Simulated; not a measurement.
# Tb2O4, PBE +U: a self-consistent calculation at fixed positions

Program: an electronic-structure code (development build), plane waves with its own PAW datasets. The cell is a known structure type with other elements put in, at an estimated volume. It was generated, and needn't be a real material.

## Input

Lengths are in Å, energies in eV and positions fractional. Keys for the starting density, mixing and convergence are left out.

```yaml
crystal:
  lattice:
    - [2.57520262, 2.57520262, 0.0]
    - [-2.57520262, 2.57520262, 0.0]
    - [0.0, 0.0, 5.15040523]
  atoms:
    - { symbol: Tb, position: [0.0, 0.0, 0.0], spin: 7.0 }
    - { symbol: Tb, position: [0.5, 0.5, 0.5], spin: -7.0 }
    - { symbol: O, position: [0.5, 0.0, 0.25] }
    - { symbol: O, position: [0.0, 0.5, 0.75] }
    - { symbol: O, position: [0.5, 0.0, 0.75] }
    - { symbol: O, position: [0.0, 0.5, 0.25] }
kpoints:
  mp_grid: { grid: [5, 5, 4], shift: [0.0, 0.0, 0.0] }
magnetization:
  spin_polarized: true
scf:
  occupations: { method: fermi_dirac }
hamiltonian:
  pseudopotentials: { kind: paw }
  xc: pbe
  hubbard:
    projectors: all-electron-ortho-atomic
    sites: [{ species: Tb, l: f, u_eff: 4.7 }]
basis:
  ecutwfc: 420
```

## Result

- Free energy: -22162.2860 eV per cell, -3693.7143 eV per atom (its zero depends on the PAW datasets)
- Energy extrapolated to zero smearing: -22162.2752 eV per cell
- Valence electrons: 62
- k-points at the start of the run: 18
- Spin: collinear
- Total spin moment of the cell: about 0.0 μB

Electrons near each atom are the smooth valence density's integral over a sphere (radii in Å: Tb 1.40, O 0.95). The spheres may overlap, only waves up to 11 Å⁻¹ are summed, and the values aren't ionic charges. The spin moments are the program's own, from other spheres that don't overlap.

| Atom | Electrons | Spin moment, μB |
|---|---|---|
| Tb 1 | 17.01 | 6.40 |
| Tb 2 | 17.01 | -6.40 |
| O 3 | 5.77 | 0.00 |
| O 4 | 5.77 | 0.00 |
| O 5 | 5.77 | 0.00 |
| O 6 | 5.77 | 0.00 |

Long-wave Fourier components of the smooth valence density, as its integral over the cell times exp(-iG·r), in electrons:

| h k l | d, Å | Re | Im |
|---|---|---|---|
| 0 1 1 | 2.974 | 22.6 | 0.00 |
| 0 1 -1 | 2.974 | 22.6 | 0.00 |
| 1 0 1 | 2.974 | 22.6 | 0.00 |
| 1 0 -1 | 2.974 | 22.6 | 0.00 |
| 1 1 0 | 2.575 | 3.64 | 0.00 |
| 1 -1 0 | 2.575 | 3.64 | 0.00 |
| 0 0 2 | 2.575 | 3.63 | 0.00 |
| 0 2 0 | 1.821 | 23.5 | 0.00 |
| 2 0 0 | 1.821 | 23.5 | 0.00 |
| 1 1 2 | 1.821 | 23.5 | 0.00 |
| 1 1 -2 | 1.821 | 23.5 | 0.00 |
| 1 -1 2 | 1.821 | 23.5 | 0.00 |
| 1 -1 -2 | 1.821 | 23.5 | 0.00 |
| 1 2 1 | 1.553 | 9.61 | 0.00 |

This state isn't known to be the ground state. An open f shell has many self-consistent states, and a run often ends in a higher one.
